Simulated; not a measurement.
# SiLi2Ga2, PBEsol: a self-consistent calculation at fixed positions

Program: an electronic-structure code (development build), plane waves with its own PAW datasets. The cell is a crystal's, with a point defect. It was generated, and needn't be a real material.

## Input

Lengths are in Å, energies in eV and positions fractional. Keys for the starting density, mixing and convergence are left out.

```yaml
crystal:
  lattice:
    - [-2.99549, -0.017752, 3.035526]
    - [3.008705, -0.007132, 3.048741]
    - [0.010619, 5.93085, -0.024884]
  atoms:
    - { symbol: Si, position: [0.05163, 0.989326, 0.534374] }
    - { symbol: Li, position: [0.030957, 0.020065, 0.033676] }
    - { symbol: Li, position: [0.472489, 0.560027, 0.5358] }
    - { symbol: Ga, position: [0.998174, 0.404131, 0.224045] }
    - { symbol: Ga, position: [0.428915, 0.912121, 0.765301] }
kpoints:
  mp_grid: { grid: [4, 4, 3], shift: [0.5, 0.0, 0.0] }
magnetization:
  spin_polarized: false
scf:
  occupations: { method: fermi_dirac }
  lower_state_search: "off"
hamiltonian:
  pseudopotentials: { kind: paw }
  xc: pbesol
basis:
  ecutwfc: 420
```

## Result

- Free energy: -8510.7637 eV per cell, -1702.1527 eV per atom (its zero depends on the PAW datasets)
- Energy extrapolated to zero smearing: -8510.7296 eV per cell
- Valence electrons: 36
- k-points at the start of the run: 24
- Spin: not polarised

Electrons near each atom are the smooth valence density's integral over a sphere (radii in Å: Si 1.40, Li 1.40, Ga 1.40). The spheres may overlap, only waves up to 11 Å⁻¹ are summed, and the values aren't ionic charges.

| Atom | Electrons |
|---|---|
| Si 1 | 3.33 |
| Li 2 | 3.07 |
| Li 3 | 2.97 |
| Ga 4 | 11.87 |
| Ga 5 | 12.19 |

Long-wave Fourier components of the smooth valence density, as its integral over the cell times exp(-iG·r), in electrons:

| h k l | d, Å | Re | Im |
|---|---|---|---|
| 0 0 1 | 5.931 | 0.21 | 0.80 |
| 0 1 0 | 4.283 | 2.64 | 0.28 |
| 1 0 0 | 4.264 | 3.05 | -6.01 |
| 0 1 -1 | 3.478 | 12.5 | -17.2 |
| 1 0 -1 | 3.476 | -1.32 | 19.0 |
| 0 1 1 | 3.467 | -9.19 | 14.1 |
| 1 0 1 | 3.449 | 7.53 | -18.7 |
| 1 1 0 | 3.042 | -7.84 | -14.3 |
| 1 -1 0 | 3.002 | -12.3 | 6.49 |
| 0 0 2 | 2.965 | -13.1 | -3.22 |
| 1 1 -1 | 2.716 | -4.66 | -3.98 |
| 1 1 1 | 2.698 | 0.05 | 0.97 |
| 1 -1 -1 | 2.682 | -5.89 | 1.47 |
| 1 -1 1 | 2.675 | 1.39 | -1.23 |

This state isn't known to be the ground state.
